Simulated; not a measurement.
# Fe2Te4Y2F2O2, a composed functional +U: a self-consistent calculation at fixed positions

Program: an electronic-structure code (development build), plane waves with its own PAW datasets. The cell is a stack of two films. It was generated, and needn't be a real material.

## Input

Lengths are in Å, energies in eV and positions fractional. Keys for the starting density, mixing and convergence are left out.

```yaml
crystal:
  lattice:
    - [3.921141, -0.001532, 0.005506]
    - [0.002591, -6.632672, -0.012171]
    - [0.012952, 0.016933, 9.205828]
  atoms:
    - { symbol: Fe, position: [0.234539, 0.253011, 0.516379], spin: 4.0 }
    - { symbol: Fe, position: [0.732872, 0.755176, 0.225654], spin: -4.0 }
    - { symbol: Te, position: [0.237397, 0.620153, 0.064969] }
    - { symbol: Te, position: [0.743635, 0.107812, 0.100701] }
    - { symbol: Te, position: [0.232289, 0.905758, 0.383368] }
    - { symbol: Te, position: [0.735589, 0.394751, 0.352899] }
    - { symbol: "Y", position: [0.65966, 0.031197, 0.750505] }
    - { symbol: "Y", position: [0.163058, 0.572423, 0.764862] }
    - { symbol: F, position: [0.657755, 0.376639, 0.843829] }
    - { symbol: F, position: [0.150903, 0.223848, 0.673547] }
    - { symbol: O, position: [0.662426, 0.695763, 0.66609] }
    - { symbol: O, position: [0.165967, 0.915263, 0.853532] }
kpoints:
  mp_grid: { grid: [5, 3, 2], shift: [0.5, 0.5, 0.0] }
magnetization:
  spin_polarized: true
scf:
  occupations: { method: gaussian, width: 0.0441 }
hamiltonian:
  pseudopotentials: { kind: paw }
  xc: { exchange: b88, correlation: lda }
  hubbard: { projectors: atomic, sites: [{ species: Fe, l: d, u_eff: 5.34 }] }
basis:
  ecutwfc: 420
```

## Result

- Free energy: -47876.5270 eV per cell, -3989.7106 eV per atom (its zero depends on the PAW datasets)
- Energy extrapolated to zero smearing: -47876.5242 eV per cell
- Valence electrons: 144
- k-points at the start of the run: 16
- Spin: collinear
- Total spin moment of the cell: about 1.0 μB

Electrons near each atom are the smooth valence density's integral over a sphere (radii in Å: Fe 1.40, Te 1.40, Y 1.40, F 0.96, O 0.95). The spheres may overlap, only waves up to 11 Å⁻¹ are summed, and the values aren't ionic charges. The spin moments are the program's own, from other spheres that don't overlap.

| Atom | Electrons | Spin moment, μB |
|---|---|---|
| Fe 1 | 17.41 | 2.17 |
| Fe 2 | 15.65 | -2.69 |
| Te 3 | 14.26 | 0.11 |
| Te 4 | 14.04 | 0.13 |
| Te 5 | 14.21 | 0.14 |
| Te 6 | 14.18 | -0.03 |
| Y 7 | 8.83 | -0.01 |
| Y 8 | 8.89 | 0.00 |
| F 9 | 6.74 | 0.00 |
| F 10 | 7.15 | 0.09 |
| O 11 | 5.65 | 0.02 |
| O 12 | 5.65 | 0.02 |

Long-wave Fourier components of the smooth valence density, as its integral over the cell times exp(-iG·r), in electrons:

| h k l | d, Å | Re | Im |
|---|---|---|---|
| 0 0 1 | 9.206 | -4.99 | -9.13 |
| 0 1 0 | 6.633 | 1.53 | -0.43 |
| 0 1 -1 | 5.391 | -15.0 | 18.8 |
| 0 1 1 | 5.372 | 11.1 | 15.2 |
| 0 0 2 | 4.603 | -14.6 | -0.64 |
| 1 0 0 | 3.921 | 0.43 | -0.11 |
| 0 1 -2 | 3.788 | -1.10 | -17.0 |
| 0 1 2 | 3.775 | 0.85 | -20.4 |
| 1 0 1 | 3.611 | 15.4 | 15.4 |
| 1 0 -1 | 3.604 | -18.3 | 12.9 |
| 1 1 0 | 3.377 | 2.26 | -1.07 |
| 1 -1 0 | 3.374 | -0.95 | 0.30 |
| 0 2 0 | 3.316 | -12.6 | -1.37 |
| 1 -1 1 | 3.172 | -26.5 | 17.8 |

This state isn't known to be the ground state.
